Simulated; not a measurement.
# BiSe, r2SCAN: a self-consistent calculation at fixed positions

Program: an electronic-structure code (development build), plane waves with its own PAW datasets. The cell is a known structure type with other elements put in, then strained and with its atoms displaced. It was generated, and needn't be a real material.

## Input

Lengths are in Å, energies in eV and positions fractional. Keys for the starting density, mixing and convergence are left out.

```yaml
crystal:
  lattice:
    - [0.018636, 3.093677, 3.096599]
    - [3.085646, 0.024819, 3.090416]
    - [3.111685, 3.113532, -0.001219]
  atoms:
    - { symbol: Bi, position: [0.987757, 0.031843, 0.012718] }
    - { symbol: Se, position: [0.510767, 0.483908, 0.527726] }
kpoints:
  mp_grid: { grid: [5, 5, 5], shift: [0.0, 0.5, 0.0] }
magnetization:
  spin_polarized: false
scf:
  occupations: { method: gaussian, width: 0.025 }
  lower_state_search: "off"
hamiltonian:
  pseudopotentials: { kind: paw }
  xc: r2scan
basis:
  ecutwfc: 500
```

## Result

- Free energy: -17889.3983 eV per cell, -8944.6992 eV per atom (its zero depends on the PAW datasets)
- Energy extrapolated to zero smearing: -17889.3979 eV per cell
- Valence electrons: 31
- k-points at the start of the run: 63
- Spin: not polarised

Electrons near each atom are the smooth valence density's integral over a sphere (radii in Å: Bi 1.40, Se 1.40). The spheres may overlap, only waves up to 11 Å⁻¹ are summed, and the values aren't ionic charges.

| Atom | Electrons |
|---|---|
| Bi 1 | 12.65 |
| Se 2 | 14.91 |

Long-wave Fourier components of the smooth valence density, as the integral over the cell of the density times exp(-iG·r), in electrons:

| h k l | d, Å | Re | Im |
|---|---|---|---|
| 0 0 1 | 3.588 | -2.63 | 1.34 |
| 1 1 1 | 3.586 | -2.86 | -0.17 |
| 1 0 0 | 3.557 | -2.80 | 1.51 |
| 0 1 0 | 3.548 | -2.91 | -3.01 |
| 1 1 0 | 3.094 | 19.1 | -0.62 |
| 1 0 1 | 3.091 | 18.9 | -2.69 |
| 0 1 1 | 3.089 | 18.8 | -3.04 |
| 1 1 2 | 2.201 | 13.1 | -4.09 |
| 1 0 -1 | 2.189 | 13.5 | 1.70 |
| 2 1 1 | 2.188 | 13.4 | -2.40 |
| 0 1 -1 | 2.185 | 13.2 | 1.68 |
| 1 2 1 | 2.183 | 13.1 | -2.35 |
| 1 -1 0 | 2.169 | 13.1 | -0.02 |
| 2 1 2 | 1.872 | -2.92 | 1.87 |

This state isn't known to be the ground state.
